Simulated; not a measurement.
# PtCoF6, r2SCAN +U: a self-consistent calculation at fixed positions

Program: an electronic-structure code (development build), plane waves with its own PAW datasets. The cell matches entry 1536613 of the Crystallography Open Database, at 1.030 times its volume per atom.

## Input

Lengths are in Å, energies in eV and positions fractional. Keys for the starting density, mixing and convergence are left out.

```yaml
crystal:
  lattice:
    - [2.52447128, 1.45750854, 4.64838975]
    - [-2.52447128, 1.45750854, 4.64838975]
    - [0.0, -2.91500699, 4.64838975]
  atoms:
    - { symbol: Pt, position: [0.0, 0.0, 0.0] }
    - { symbol: Co, position: [0.5, 0.5, 0.5] }
    - { symbol: F, position: [0.236, 0.64, 0.875] }
    - { symbol: F, position: [0.875, 0.236, 0.64] }
    - { symbol: F, position: [0.64, 0.875, 0.236] }
    - { symbol: F, position: [0.764, 0.36, 0.125] }
    - { symbol: F, position: [0.125, 0.764, 0.36] }
    - { symbol: F, position: [0.36, 0.125, 0.764] }
kpoints:
  mp_grid: { grid: [4, 4, 4], shift: [0.5, 0.5, 0.5] }
magnetization:
  spin_polarized: true
scf:
  occupations: { method: methfessel_paxton, width: 0.0312 }
hamiltonian:
  pseudopotentials: { kind: paw }
  xc: r2scan
  hubbard:
    projectors: all-electron-ortho-atomic
    sites: [{ species: Co, l: d, u_eff: 1.9 }]
basis:
  ecutwfc: 500
```

## Result

- Free energy: -22523.6776 eV per cell, -2815.4597 eV per atom (its zero depends on the PAW datasets)
- Energy extrapolated to zero smearing: -22523.6776 eV per cell
- Valence electrons: 77
- k-points at the start of the run: 12
- Spin: collinear
- Total spin moment of the cell: about 3.0 μB

Electrons near each atom are the smooth valence density's integral over a sphere (radii in Å: Pt 1.40, Co 1.39, F 0.96). The spheres may overlap, only waves up to 11 Å⁻¹ are summed, and the values aren't ionic charges. The spin moments are the program's own, from other spheres that don't overlap.

| Atom | Electrons | Spin moment, μB |
|---|---|---|
| Pt 1 | 17.83 | 0.03 |
| Co 2 | 16.45 | 2.62 |
| F 3 | 6.79 | 0.03 |
| F 4 | 6.79 | 0.03 |
| F 5 | 6.79 | 0.03 |
| F 6 | 6.79 | 0.03 |
| F 7 | 6.79 | 0.03 |
| F 8 | 6.79 | 0.03 |

Eigenvalues of the Hubbard occupation matrices (spin up; spin down):

- Co 2 3d: 0.98 0.98 1.00 1.00 1.00; 0.04 0.09 0.09 0.99 0.99

Long-wave Fourier components of the smooth valence density, as its integral over the cell times exp(-iG·r), in electrons:

| h k l | d, Å | Re | Im |
|---|---|---|---|
| 1 1 1 | 4.648 | -0.26 | 0.00 |
| 0 0 1 | 4.172 | 1.18 | 0.00 |
| 0 1 0 | 4.172 | 1.18 | 0.00 |
| 1 0 0 | 4.172 | 1.18 | 0.00 |
| 0 1 1 | 3.704 | 31.5 | 0.00 |
| 1 0 1 | 3.704 | 31.5 | 0.00 |
| 1 1 0 | 3.704 | 31.5 | 0.00 |
| 1 1 2 | 2.726 | 16.5 | 0.00 |
| 1 2 1 | 2.726 | 16.5 | 0.00 |
| 2 1 1 | 2.726 | 16.5 | 0.00 |
| 1 -1 0 | 2.525 | 6.73 | 0.00 |
| 0 1 -1 | 2.525 | 6.73 | 0.00 |
| 1 0 -1 | 2.525 | 6.73 | 0.00 |
| 2 1 2 | 2.351 | -4.06 | 0.00 |

This state isn't known to be the ground state.
